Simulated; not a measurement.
# Mn2O4Ag2, PBE: a self-consistent calculation at fixed positions

Program: an electronic-structure code (development build), plane waves with its own PAW datasets. The cell is a known structure type with other elements put in, at an estimated volume. It was generated, and needn't be a real material.

## Input

Lengths are in Å, energies in eV and positions fractional. Keys for the starting density, mixing and convergence are left out.

```yaml
crystal:
  lattice:
    - [1.51863, 2.63035, 0.0]
    - [-1.518631, 0.876787, 6.278025]
    - [3.037261, -1.753563, 6.278025]
  atoms:
    - { symbol: Mn, position: [0.0, 0.0, 0.5], spin: -4.5 }
    - { symbol: Mn, position: [0.5, 0.5, 0.0], spin: 4.5 }
    - { symbol: O, position: [0.0, 0.2238, 0.1119] }
    - { symbol: O, position: [0.5, 0.7238, 0.6119] }
    - { symbol: O, position: [0.0, 0.7762, 0.8881] }
    - { symbol: O, position: [0.5, 0.2762, 0.3881] }
    - { symbol: Ag, position: [0.0, 0.0, 0.0] }
    - { symbol: Ag, position: [0.5, 0.5, 0.5] }
kpoints:
  mp_grid: { grid: [6, 4, 4], shift: [0.0, 0.0, 0.0] }
magnetization:
  spin_polarized: true
  magnetic_field: -3.55
scf:
  occupations: { method: fermi_dirac, width: 0.0654 }
hamiltonian:
  pseudopotentials: { kind: paw }
  xc: pbe
basis:
  ecutwfc: 420
```

## Result

- Free energy: -25247.2946 eV per cell, -3155.9118 eV per atom (its zero depends on the PAW datasets)
- Energy extrapolated to zero smearing: -25247.2646 eV per cell
- Valence electrons: 92
- k-points at the start of the run: 40
- Spin: collinear
- Total spin moment of the cell: about 0.0 μB

Electrons near each atom are the smooth valence density's integral over a sphere (radii in Å: Mn 1.40, O 0.95, Ag 1.40). The spheres may overlap, only waves up to 11 Å⁻¹ are summed, and the values aren't ionic charges. The spin moments are the program's own, from other spheres that don't overlap.

| Atom | Electrons | Spin moment, μB |
|---|---|---|
| Mn 1 | 14.81 | -3.20 |
| Mn 2 | 14.81 | 3.19 |
| O 3 | 5.67 | 0.02 |
| O 4 | 5.67 | -0.02 |
| O 5 | 5.67 | 0.02 |
| O 6 | 5.67 | -0.02 |
| Ag 7 | 18.08 | -0.01 |
| Ag 8 | 18.08 | 0.01 |

Long-wave Fourier components of the smooth valence density, as its integral over the cell times exp(-iG·r), in electrons:

| h k l | d, Å | Re | Im |
|---|---|---|---|
| 0 1 1 | 6.278 | -4.31 | 0.00 |
| 0 2 2 | 3.139 | 38.5 | 0.00 |
| 1 0 1 | 2.605 | 15.9 | 0.00 |
| 1 0 -1 | 2.605 | 15.9 | 0.00 |
| 0 1 -1 | 2.605 | 15.9 | 0.00 |
| 1 1 0 | 2.533 | 42.8 | 0.00 |
| 1 -1 0 | 2.533 | 42.8 | 0.00 |
| 0 0 2 | 2.533 | 42.8 | 0.00 |
| 1 -1 -2 | 2.296 | 23.4 | 0.00 |
| 1 1 2 | 2.296 | 23.4 | 0.00 |
| 0 2 0 | 2.296 | 23.5 | 0.00 |
| 1 2 1 | 2.157 | -9.94 | 0.00 |
| 1 -2 -1 | 2.157 | -9.94 | 0.00 |
| 0 1 3 | 2.157 | -9.98 | 0.00 |

This state isn't known to be the ground state.
